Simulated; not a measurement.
# Ag3Sb3Pr3, r2SCAN: a self-consistent calculation at fixed positions

Program: an electronic-structure code (development build), plane waves with its own PAW datasets. The cell is a known structure type with other elements put in, then strained and with its atoms displaced. It was generated, and needn't be a real material.

## Input

Lengths are in Å, energies in eV and positions fractional. Keys for the starting density, mixing and convergence are left out.

```yaml
crystal:
  lattice:
    - [2.602663, 4.343576, 0.091168]
    - [-2.491083, 4.279156, 0.126094]
    - [-0.079248, 0.284614, 11.073371]
  atoms:
    - { symbol: Ag, position: [0.319295, 0.349997, 0.168488] }
    - { symbol: Ag, position: [0.346063, 0.358388, 0.831635] }
    - { symbol: Sb, position: [0.284032, 0.345806, 0.492207] }
    - { symbol: Pr, position: [0.045209, 0.045469, 0.33938] }
    - { symbol: Pr, position: [0.994855, 0.083605, 0.673124] }
    - { symbol: Pr, position: [0.957053, 0.081566, 0.006571] }
    - { symbol: Ag, position: [0.694571, 0.735753, 0.501218] }
    - { symbol: Sb, position: [0.705733, 0.652629, 0.14995] }
    - { symbol: Sb, position: [0.624242, 0.649082, 0.866404] }
kpoints:
  mp_grid: { grid: [4, 4, 2], shift: [0.0, 0.0, 0.0] }
magnetization:
  spin_polarized: false
scf:
  occupations: { method: fermi_dirac, width: 0.054 }
  lower_state_search: standard
hamiltonian:
  pseudopotentials: { kind: paw }
  xc: r2scan
basis:
  ecutwfc: 500
```

## Result

- Free energy: -63154.5800 eV per cell, -7017.1756 eV per atom (its zero depends on the PAW datasets)
- Energy extrapolated to zero smearing: -63154.3529 eV per cell
- Valence electrons: 141
- k-points at the start of the run: 20
- Spin: not polarised

Electrons near each atom are the smooth valence density's integral over a sphere (radii in Å: Ag 1.40, Sb 1.40, Pr 1.40). The spheres may overlap, only waves up to 11 Å⁻¹ are summed, and the values aren't ionic charges.

| Atom | Electrons |
|---|---|
| Ag 1 | 18.09 |
| Ag 2 | 18.14 |
| Sb 3 | 13.27 |
| Pr 4 | 10.41 |
| Pr 5 | 10.38 |
| Pr 6 | 10.48 |
| Ag 7 | 18.13 |
| Sb 8 | 13.21 |
| Sb 9 | 13.28 |

Long-wave Fourier components of the smooth valence density, as its integral over the cell times exp(-iG·r), in electrons:

| h k l | d, Å | Re | Im |
|---|---|---|---|
| 0 0 1 | 11.062 | 3.35 | -1.52 |
| 0 0 2 | 5.531 | 6.63 | 1.50 |
| 1 0 0 | 4.434 | -9.79 | -4.24 |
| 0 1 0 | 4.334 | -17.7 | -10.8 |
| 1 1 0 | 4.306 | -20.2 | -0.58 |
| 1 0 1 | 4.135 | -7.91 | -6.51 |
| 1 0 -1 | 4.097 | -6.00 | 3.53 |
| 0 1 1 | 4.089 | -8.68 | -7.98 |
| 1 1 1 | 4.084 | 11.5 | 9.31 |
| 0 1 -1 | 3.983 | -10.9 | -6.64 |
| 1 1 -1 | 3.945 | 11.0 | -5.73 |
| 0 0 3 | 3.687 | -50.4 | -0.88 |
| 1 1 2 | 3.485 | -9.84 | -0.49 |
| 1 0 2 | 3.482 | 6.16 | 8.04 |

This state isn't known to be the ground state.
